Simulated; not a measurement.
# LuPb2O4Br, a composed functional: a self-consistent calculation at fixed positions

Program: an electronic-structure code (development build), plane waves with its own PAW datasets. The cell is a known structure type with other elements put in, at an estimated volume. It was generated, and needn't be a real material.

## Input

Lengths are in Å, energies in eV and positions fractional. Keys for the starting density, mixing and convergence are left out.

```yaml
crystal:
  lattice:
    - [3.844913, 0.0, 0.0]
    - [0.0, 3.844913, 0.0]
    - [0.0, 0.0, 9.129765]
  atoms:
    - { symbol: Lu, position: [0.0, 0.0, 0.0] }
    - { symbol: Pb, position: [0.5, 0.5, 0.7293] }
    - { symbol: Pb, position: [0.5, 0.5, 0.2707] }
    - { symbol: O, position: [0.5, 0.0, 0.854] }
    - { symbol: O, position: [0.0, 0.5, 0.854] }
    - { symbol: O, position: [0.5, 0.0, 0.146] }
    - { symbol: O, position: [0.0, 0.5, 0.146] }
    - { symbol: Br, position: [0.0, 0.0, 0.5] }
kpoints:
  mp_grid: { grid: [3, 3, 1], shift: [0, 0, 0] }
magnetization:
  spin_polarized: false
scf:
  occupations: { method: fermi_dirac, width: 0.1418 }
hamiltonian:
  pseudopotentials: { kind: paw }
  xc: { exchange: pbe, correlation: pbe, exx: { coeff: 0.449 } }
basis:
  ecutwfc: 420
```

## Result

The hybrid ran on the mesh above. Its free energy and density were then corrected to a 5×5×2 mesh, by adding the change that a PBE run showed between the two meshes.

- Free energy: -43600.5144 eV per cell, -5450.0643 eV per atom (its zero depends on the PAW datasets)
- Valence electrons: 84
- k-points at the start of the run: 3
- Spin: not polarised

Electrons near each atom are the smooth valence density's integral over a sphere (radii in Å: Lu 1.40, Pb 1.40, O 0.95, Br 1.40). The spheres may overlap, only waves up to 11 Å⁻¹ are summed, and the values aren't ionic charges.

| Atom | Electrons |
|---|---|
| Lu 1 | 22.88 |
| Pb 2 | 11.94 |
| Pb 3 | 11.94 |
| O 4 | 5.72 |
| O 5 | 5.72 |
| O 6 | 5.72 |
| O 7 | 5.72 |
| Br 8 | 6.01 |

Long-wave Fourier components of the smooth valence density, as its integral over the cell times exp(-iG·r), in electrons:

| h k l | d, Å | Re | Im |
|---|---|---|---|
| 0 0 1 | 9.130 | 28.2 | 0.00 |
| 0 0 2 | 4.565 | 0.05 | 0.00 |
| 0 1 0 | 3.845 | 5.22 | 0.00 |
| 1 0 0 | 3.845 | 5.22 | 0.00 |
| 0 1 1 | 3.543 | 17.4 | 0.00 |
| 0 1 -1 | 3.543 | 17.4 | 0.00 |
| 1 0 1 | 3.543 | 17.4 | 0.00 |
| 1 0 -1 | 3.543 | 17.4 | 0.00 |
| 0 0 3 | 3.043 | 3.23 | 0.00 |
| 0 1 2 | 2.941 | 33.8 | 0.00 |
| 0 1 -2 | 2.941 | 33.8 | 0.00 |
| 1 0 2 | 2.941 | 33.8 | 0.00 |
| 1 0 -2 | 2.941 | 33.8 | 0.00 |
| 1 1 0 | 2.719 | 14.9 | 0.00 |

This state isn't known to be the ground state.
